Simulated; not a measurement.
# H8N4Na4, PBE: a self-consistent calculation at fixed positions

Program: an electronic-structure code (development build), plane waves with its own PAW datasets. The cell matches entry 1527862 of the Crystallography Open Database, at 1.042 times its volume per atom.

## Input

Lengths are in Å, energies in eV and positions fractional. Keys for the starting density, mixing and convergence are left out.

```yaml
crystal:
  lattice:
    - [-4.53617, 0.0, 4.086051]
    - [4.53617, 0.0, 4.086051]
    - [0.0, 5.300056, 4.086051]
  atoms:
    - { symbol: H, position: [0.332, 0.412, 0.886] }
    - { symbol: H, position: [0.298, 0.218, 0.114] }
    - { symbol: H, position: [0.588, 0.668, 0.114] }
    - { symbol: H, position: [0.782, 0.702, 0.886] }
    - { symbol: H, position: [0.418, 0.838, 0.614] }
    - { symbol: H, position: [0.452, 0.032, 0.386] }
    - { symbol: H, position: [0.162, 0.582, 0.386] }
    - { symbol: H, position: [0.968, 0.548, 0.614] }
    - { symbol: "N", position: [0.2365, 0.2365, 0.0] }
    - { symbol: "N", position: [0.7635, 0.7635, 0.0] }
    - { symbol: "N", position: [0.5135, 0.0135, 0.5] }
    - { symbol: "N", position: [0.9865, 0.4865, 0.5] }
    - { symbol: Na, position: [0.8548, 0.8548, 0.2904] }
    - { symbol: Na, position: [0.1452, 0.1452, 0.7096] }
    - { symbol: Na, position: [0.8952, 0.3952, 0.2096] }
    - { symbol: Na, position: [0.6048, 0.1048, 0.7904] }
kpoints:
  mp_grid: { grid: [4, 4, 4], shift: [0.0, 0.0, 0.5] }
magnetization:
  spin_polarized: false
scf:
  occupations: { method: fermi_dirac }
  lower_state_search: "off"
hamiltonian:
  pseudopotentials: { kind: paw }
  xc: pbe
basis:
  ecutwfc: 420
```

## Result

- Free energy: -7612.9779 eV per cell, -475.8111 eV per atom (its zero depends on the PAW datasets)
- Energy extrapolated to zero smearing: -7612.9779 eV per cell
- Valence electrons: 64
- k-points at the start of the run: 15
- Spin: not polarised

Electrons near each atom are the smooth valence density's integral over a sphere (radii in Å: H 0.66, N 1.02, Na 1.40). The spheres may overlap, only waves up to 11 Å⁻¹ are summed, and the values aren't ionic charges.

| Atom | Electrons |
|---|---|
| H 1 | 1.11 |
| H 2 | 1.11 |
| H 3 | 1.11 |
| H 4 | 1.11 |
| H 5 | 1.11 |
| H 6 | 1.11 |
| H 7 | 1.11 |
| H 8 | 1.11 |
| N 9 | 5.37 |
| N 10 | 5.37 |
| N 11 | 5.37 |
| N 12 | 5.37 |
| Na 13 | 8.33 |
| Na 14 | 8.33 |
| Na 15 | 8.33 |
| Na 16 | 8.33 |

Long-wave Fourier components of the smooth valence density, as its integral over the cell times exp(-iG·r), in electrons:

| h k l | d, Å | Re | Im |
|---|---|---|---|
| 0 1 0 | 5.269 | 9.19 | -9.19 |
| 0 1 1 | 5.269 | 9.19 | 9.19 |
| 1 0 0 | 5.269 | 9.19 | 9.19 |
| 1 0 1 | 5.269 | 9.19 | -9.19 |
| 1 -1 1 | 3.446 | 12.4 | 0.00 |
| 1 -1 -1 | 3.446 | 12.4 | 0.00 |
| 1 1 0 | 3.236 | -24.7 | 0.00 |
| 1 1 2 | 3.236 | -24.7 | 0.00 |
| 0 1 2 | 3.054 | -11.8 | 11.8 |
| 0 1 -1 | 3.054 | -11.8 | -11.8 |
| 1 0 2 | 3.054 | -11.8 | -11.8 |
| 1 0 -1 | 3.054 | -11.8 | 11.8 |
| 0 2 1 | 3.036 | 9.82 | 0.00 |
| 2 0 1 | 3.036 | 9.82 | 0.00 |

This state isn't known to be the ground state.
